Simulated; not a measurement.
# Nd2Si2Ru2, r2SCAN +U: a self-consistent calculation at fixed positions

Program: an electronic-structure code (development build), plane waves with its own PAW datasets. The cell is strained, with displaced atoms. It was generated, and needn't be a real material.

## Input

Lengths are in Å, energies in eV and positions fractional. Keys for the starting density, mixing and convergence are left out.

```yaml
crystal:
  lattice:
    - [4.183449, 0.053374, 0.031995]
    - [0.053374, 4.194934, -0.002594]
    - [0.051892, -0.004207, 6.597587]
  atoms:
    - { symbol: Nd, position: [0.259227, 0.26569, 0.678744], spin: 3.0 }
    - { symbol: Nd, position: [0.743827, 0.75384, 0.319112], spin: 3.0 }
    - { symbol: Si, position: [0.268878, 0.240502, 0.171531], spin: 0.0 }
    - { symbol: Si, position: [0.747427, 0.746094, 0.825665], spin: 0.0 }
    - { symbol: Ru, position: [0.741629, 0.267956, 0.995548], spin: 2.0 }
    - { symbol: Ru, position: [0.258415, 0.76967, 0.994353], spin: 2.0 }
kpoints:
  mp_grid: { grid: [4, 4, 3], shift: [0.0, 0.5, 0.5] }
magnetization:
  spin_polarized: true
scf:
  occupations: { method: gaussian, width: 0.0367 }
hamiltonian:
  pseudopotentials: { kind: paw }
  xc: r2scan
  hubbard:
    projectors: all-electron-ortho-atomic
    sites:
      - { species: Nd, l: f, u_eff: 6.35 }
      - { species: Ru, l: d, u_eff: 1.99 }
basis:
  ecutwfc: 500
```

## Result

- Free energy: -27750.1638 eV per cell, -4625.0273 eV per atom (its zero depends on the PAW datasets)
- Energy extrapolated to zero smearing: -27750.1629 eV per cell
- Valence electrons: 68
- k-points at the start of the run: 24
- Spin: collinear
- Total spin moment of the cell: about 7.0 μB

Electrons near each atom are the smooth valence density's integral over a sphere (radii in Å: Nd 1.40, Si 1.40, Ru 1.40). The spheres may overlap, only waves up to 11 Å⁻¹ are summed, and the values aren't ionic charges. The spin moments are the program's own, from other spheres that don't overlap.

| Atom | Electrons | Spin moment, μB |
|---|---|---|
| Nd 1 | 11.56 | 3.13 |
| Nd 2 | 11.54 | 3.14 |
| Si 3 | 3.96 | -0.01 |
| Si 4 | 4.00 | -0.01 |
| Ru 5 | 15.69 | -0.01 |
| Ru 6 | 15.69 | -0.02 |

Long-wave Fourier components of the smooth valence density, as its integral over the cell times exp(-iG·r), in electrons:

| h k l | d, Å | Re | Im |
|---|---|---|---|
| 0 0 1 | 6.597 | 21.8 | 0.87 |
| 0 1 0 | 4.194 | -0.47 | 0.02 |
| 1 0 0 | 4.182 | -2.49 | 0.03 |
| 1 0 1 | 3.557 | 10.4 | 0.05 |
| 0 1 -1 | 3.542 | -10.7 | 1.04 |
| 0 1 1 | 3.537 | 11.5 | -0.94 |
| 1 0 -1 | 3.508 | -12.2 | 0.09 |
| 0 0 2 | 3.299 | 9.98 | 1.17 |
| 1 1 0 | 3.000 | 4.25 | -1.39 |
| 1 -1 0 | 2.924 | -4.30 | -1.84 |
| 1 1 1 | 2.741 | 21.1 | -1.83 |
| 1 1 -1 | 2.720 | 22.3 | -3.09 |
| 1 -1 1 | 2.685 | -21.3 | -2.95 |
| 1 -1 -1 | 2.662 | -21.2 | -1.82 |

This state isn't known to be the ground state. An open f shell has many self-consistent states, and a run often ends in a higher one.
